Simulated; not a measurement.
# Ga4CaBaO8, r2SCAN: a self-consistent calculation at fixed positions

Program: an electronic-structure code (development build), plane waves with its own PAW datasets. The cell is strained, with displaced atoms. It was generated, and needn't be a real material.

## Input

Lengths are in Å, energies in eV and positions fractional. Keys for the starting density, mixing and convergence are left out.

```yaml
crystal:
  lattice:
    - [0.009271, -0.01218, 5.075886]
    - [4.081829, -4.538031, 2.556221]
    - [4.071337, 4.536936, -2.541396]
  atoms:
    - { symbol: Ga, position: [0.705844, 0.114362, 0.474141] }
    - { symbol: Ga, position: [0.30554, 0.8829, 0.507505] }
    - { symbol: Ga, position: [0.628158, 0.555175, 0.879989] }
    - { symbol: Ga, position: [0.304791, 0.46097, 0.12071] }
    - { symbol: Ca, position: [0.93438, 0.513423, 0.518203] }
    - { symbol: Ba, position: [0.987083, 0.019281, 0.979216] }
    - { symbol: O, position: [0.287104, 0.112316, 0.458709] }
    - { symbol: O, position: [0.935135, 0.887534, 0.559495] }
    - { symbol: O, position: [0.291795, 0.544593, 0.894106] }
    - { symbol: O, position: [0.961714, 0.473609, 0.151168] }
    - { symbol: O, position: [0.407475, 0.676808, 0.335286] }
    - { symbol: O, position: [0.802114, 0.339757, 0.684409] }
    - { symbol: O, position: [0.581595, 0.198514, 0.177904] }
    - { symbol: O, position: [0.583643, 0.823573, 0.809792] }
kpoints:
  mp_grid: { grid: [4, 3, 3], shift: [0.0, 0.0, 0.0] }
magnetization:
  spin_polarized: false
scf:
  occupations: { method: tetrahedron }
  lower_state_search: "off"
hamiltonian:
  pseudopotentials: { kind: paw }
  xc: r2scan
basis:
  ecutwfc: 500
```

## Result

- Free energy: -27505.5976 eV per cell, -1964.6855 eV per atom (its zero depends on the PAW datasets)
- Valence electrons: 120
- k-points at the start of the run: 19
- Spin: not polarised

Electrons near each atom are the smooth valence density's integral over a sphere (radii in Å: Ga 1.40, Ca 1.40, Ba 1.40, O 0.95). The spheres may overlap, only waves up to 11 Å⁻¹ are summed, and the values aren't ionic charges.

| Atom | Electrons |
|---|---|
| Ga 1 | 13.80 |
| Ga 2 | 14.63 |
| Ga 3 | 13.31 |
| Ga 4 | 14.17 |
| Ca 5 | 8.56 |
| Ba 6 | 7.37 |
| O 7 | 5.90 |
| O 8 | 5.96 |
| O 9 | 5.91 |
| O 10 | 5.77 |
| O 11 | 5.97 |
| O 12 | 5.81 |
| O 13 | 5.77 |
| O 14 | 5.73 |

Long-wave Fourier components of the smooth valence density, as the integral over the cell of the density times exp(-iG·r), in electrons:

| h k l | d, Å | Re | Im |
|---|---|---|---|
| 0 1 0 | 6.062 | -9.39 | 1.70 |
| 0 0 1 | 6.061 | -10.7 | 0.51 |
| 0 1 -1 | 4.531 | -18.1 | -2.15 |
| 1 1 -1 | 4.438 | -13.6 | 4.99 |
| 1 0 0 | 4.420 | -9.53 | 1.74 |
| 1 1 0 | 4.316 | 12.8 | -2.49 |
| 1 0 -1 | 4.302 | 9.43 | -4.40 |
| 0 1 1 | 4.077 | -38.0 | -0.08 |
| 1 2 -1 | 3.132 | -8.98 | 3.13 |
| 1 1 -2 | 3.126 | -12.8 | -4.86 |
| 1 0 1 | 3.119 | -19.5 | -1.20 |
| 1 -1 0 | 3.114 | -10.4 | 6.06 |
| 0 2 0 | 3.031 | 24.4 | -2.87 |
| 0 0 2 | 3.030 | 22.8 | 1.11 |

This state isn't known to be the ground state.
